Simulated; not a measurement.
# O4PbSr2, a composed functional: a self-consistent calculation at fixed positions

Program: an electronic-structure code (development build), plane waves with its own PAW datasets. The cell is a known structure type with other elements put in, then strained and with its atoms displaced. It was generated, and needn't be a real material.

## Input

Lengths are in Å, energies in eV and positions fractional. Keys for the starting density, mixing and convergence are left out.

```yaml
crystal:
  lattice:
    - [0.013812, 4.208828, -0.063165]
    - [4.090494, 0.013812, 0.057068]
    - [1.964299, 2.20856, -6.546868]
  atoms:
    - { symbol: O, position: [0.492545, 0.990872, 0.013328] }
    - { symbol: O, position: [0.994966, 0.454772, 0.020957] }
    - { symbol: Pb, position: [0.022194, 0.998999, 0.001995] }
    - { symbol: Sr, position: [0.342968, 0.402718, 0.281693] }
    - { symbol: Sr, position: [0.636894, 0.603439, 0.712022] }
    - { symbol: O, position: [0.183674, 0.164443, 0.644529] }
    - { symbol: O, position: [0.826012, 0.812119, 0.314627] }
kpoints:
  mp_grid: { grid: [5, 5, 3], shift: [0.5, 0.5, 0.5] }
magnetization:
  spin_polarized: false
scf:
  occupations: { method: gaussian, width: 0.0735 }
  lower_state_search: "off"
hamiltonian:
  pseudopotentials: { kind: paw }
  xc: { exchange: slater, correlation: pbe }
basis:
  ecutwfc: 420
```

## Result

- Free energy: -20501.1439 eV per cell, -2928.7348 eV per atom (its zero depends on the PAW datasets)
- Energy extrapolated to zero smearing: -20501.1439 eV per cell
- Valence electrons: 58
- k-points at the start of the run: 38
- Spin: not polarised

Electrons near each atom are the smooth valence density's integral over a sphere (radii in Å: O 0.95, Pb 1.40, Sr 1.40). The spheres may overlap, only waves up to 11 Å⁻¹ are summed, and the values aren't ionic charges.

| Atom | Electrons |
|---|---|
| O 1 | 5.65 |
| O 2 | 5.70 |
| Pb 3 | 12.70 |
| Sr 4 | 8.07 |
| Sr 5 | 7.97 |
| O 6 | 5.46 |
| O 7 | 5.55 |

Long-wave Fourier components of the smooth valence density, as the integral over the cell of the density times exp(-iG·r), in electrons:

| h k l | d, Å | Re | Im |
|---|---|---|---|
| 0 0 1 | 6.540 | 13.9 | -2.26 |
| 1 0 1 | 4.041 | 7.13 | -1.82 |
| 1 0 0 | 3.971 | 6.38 | -2.01 |
| 0 1 0 | 3.934 | 4.31 | -0.58 |
| 0 1 1 | 3.873 | 9.92 | 0.21 |
| 0 0 2 | 3.270 | 3.55 | -3.67 |
| 1 0 2 | 3.074 | 6.80 | -2.89 |
| 0 1 -1 | 3.024 | 5.74 | -0.87 |
| 1 0 -1 | 2.983 | 6.79 | 0.94 |
| 1 1 1 | 2.943 | 15.9 | 0.12 |
| 0 1 2 | 2.942 | 7.73 | -3.36 |
| 1 -1 0 | 2.922 | 15.8 | -0.11 |
| 1 -1 1 | 2.709 | -4.96 | 0.85 |
| 1 1 2 | 2.685 | -8.40 | -2.26 |

This state isn't known to be the ground state.
